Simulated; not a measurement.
# Nb2S4CTlCr, PBE: a self-consistent calculation at fixed positions

Program: an electronic-structure code (development build), plane waves with its own PAW datasets. The cell is a stack of two films. It was generated, and needn't be a real material.

## Input

Lengths are in Å, energies in eV and positions fractional. Keys for the starting density, mixing and convergence are left out.

```yaml
crystal:
  lattice:
    - [5.828698, 0.031866, 0.064995]
    - [-2.452695, -7.946647, -0.044849]
    - [0.046096, 0.009393, 4.166474]
  atoms:
    - { symbol: Nb, position: [0.412097, 0.689829, 0.25087] }
    - { symbol: Nb, position: [0.60575, 0.418133, 0.150233] }
    - { symbol: S, position: [0.176308, 0.23294, 0.052703] }
    - { symbol: S, position: [0.839325, 0.87525, 0.330486] }
    - { symbol: C, position: [0.025453, 0.561886, 0.197934] }
    - { symbol: Tl, position: [0.996557, 0.726285, 0.697202] }
    - { symbol: S, position: [0.213881, 0.389196, 0.679566] }
    - { symbol: Cr, position: [0.833172, 0.217557, 0.694841] }
    - { symbol: S, position: [0.450522, 0.057897, 0.687221] }
kpoints:
  mp_grid: { grid: [3, 3, 4], shift: [0.0, 0.0, 0.0] }
magnetization:
  spin_polarized: false
scf:
  occupations: { method: fermi_dirac }
  lower_state_search: "off"
hamiltonian:
  pseudopotentials: { kind: paw }
  xc: pbe
basis:
  ecutwfc: 420
```

## Result

- Free energy: -27777.5215 eV per cell, -3086.3913 eV per atom (its zero depends on the PAW datasets)
- Energy extrapolated to zero smearing: -27777.3338 eV per cell
- Valence electrons: 81
- k-points at the start of the run: 19
- Spin: not polarised

Electrons near each atom are the smooth valence density's integral over a sphere (radii in Å: Nb 1.40, S 1.32, C 1.06, Tl 1.40, Cr 1.40). The spheres may overlap, only waves up to 11 Å⁻¹ are summed, and the values aren't ionic charges.

| Atom | Electrons |
|---|---|
| Nb 1 | 11.14 |
| Nb 2 | 11.05 |
| S 3 | 5.50 |
| S 4 | 5.32 |
| C 5 | 3.43 |
| Tl 6 | 11.35 |
| S 7 | 5.55 |
| Cr 8 | 13.25 |
| S 9 | 5.15 |

Long-wave Fourier components of the smooth valence density, as its integral over the cell times exp(-iG·r), in electrons:

| h k l | d, Å | Re | Im |
|---|---|---|---|
| 0 1 0 | 7.933 | -11.7 | -1.55 |
| 1 0 0 | 5.559 | 4.10 | 5.11 |
| 1 -1 0 | 5.373 | -4.28 | 1.38 |
| 0 0 1 | 4.166 | -1.95 | 2.28 |
| 1 1 0 | 4.021 | 11.2 | 4.53 |
| 0 2 0 | 3.966 | -18.0 | -3.46 |
| 1 -2 0 | 3.815 | -8.07 | 1.06 |
| 0 1 -1 | 3.695 | -17.8 | -14.8 |
| 0 1 1 | 3.682 | 5.16 | 6.27 |
| 1 0 1 | 3.366 | -9.43 | 14.2 |
| 1 -1 1 | 3.328 | 7.77 | -15.0 |
| 1 0 -1 | 3.302 | -1.41 | -19.1 |
| 1 -1 -1 | 3.257 | 2.77 | 7.25 |
| 1 1 1 | 2.911 | -6.12 | -8.86 |

This state isn't known to be the ground state.
